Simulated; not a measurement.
# Ga4P4C, PBE: a self-consistent calculation at fixed positions

Program: an electronic-structure code (development build), plane waves with its own PAW datasets. The cell is a crystal's, with a point defect. It was generated, and needn't be a real material.

## Input

Lengths are in Å, energies in eV and positions fractional. Keys for the starting density, mixing and convergence are left out.

```yaml
crystal:
  lattice:
    - [-2.72178, 5.669652, 2.738454]
    - [2.791016, -2.95848, 5.793453]
    - [2.78602, 2.884254, -0.034615]
  atoms:
    - { symbol: Ga, position: [0.012945, 0.998816, 0.989932] }
    - { symbol: Ga, position: [0.017052, 0.466632, 0.470946] }
    - { symbol: Ga, position: [0.505653, 0.78452, 0.746786] }
    - { symbol: Ga, position: [0.509919, 0.232479, 0.261771] }
    - { symbol: P, position: [0.096352, 0.200459, 0.440371] }
    - { symbol: P, position: [0.093376, 0.701515, 0.01783] }
    - { symbol: P, position: [0.664809, 0.942997, 0.08478] }
    - { symbol: P, position: [0.62585, 0.403809, 0.703871] }
    - { symbol: C, position: [0.762543, 0.163675, 0.721875] }
kpoints:
  mp_grid: { grid: [3, 3, 5], shift: [0.0, 0.5, 0.0] }
magnetization:
  spin_polarized: false
scf:
  occupations: { method: fermi_dirac }
  lower_state_search: "off"
hamiltonian:
  pseudopotentials: { kind: paw }
  xc: pbe
basis:
  ecutwfc: 420
```

## Result

- Free energy: -18401.3988 eV per cell, -2044.5999 eV per atom (its zero depends on the PAW datasets)
- Energy extrapolated to zero smearing: -18401.3545 eV per cell
- Valence electrons: 76
- k-points at the start of the run: 23
- Spin: not polarised

Electrons near each atom are the smooth valence density's integral over a sphere (radii in Å: Ga 1.40, P 1.39, C 1.06). The spheres may overlap, only waves up to 11 Å⁻¹ are summed, and the values aren't ionic charges.

| Atom | Electrons |
|---|---|
| Ga 1 | 12.27 |
| Ga 2 | 12.31 |
| Ga 3 | 11.99 |
| Ga 4 | 12.09 |
| P 5 | 4.87 |
| P 6 | 4.44 |
| P 7 | 4.88 |
| P 8 | 4.55 |
| C 9 | 3.53 |

Long-wave Fourier components of the smooth valence density, as its integral over the cell times exp(-iG·r), in electrons:

| h k l | d, Å | Re | Im |
|---|---|---|---|
| 0 1 0 | 6.967 | 6.45 | -6.53 |
| 1 0 0 | 6.411 | 1.99 | 4.26 |
| 1 -1 0 | 5.187 | -6.11 | 4.31 |
| 1 1 0 | 4.356 | 0.23 | 1.27 |
| 1 0 1 | 3.845 | -3.39 | -2.10 |
| 0 0 1 | 3.805 | 0.39 | 1.50 |
| 1 -1 1 | 3.488 | -1.03 | -3.56 |
| 0 2 0 | 3.484 | -2.28 | 4.69 |
| 0 1 1 | 3.372 | 3.40 | 9.68 |
| 1 -2 0 | 3.311 | 33.0 | 2.61 |
| 0 1 -1 | 3.307 | 35.2 | 6.25 |
| 1 1 1 | 3.257 | 35.2 | 10.2 |
| 2 0 0 | 3.205 | 35.1 | -12.6 |
| 2 -1 0 | 3.125 | 2.26 | 0.47 |

This state isn't known to be the ground state.
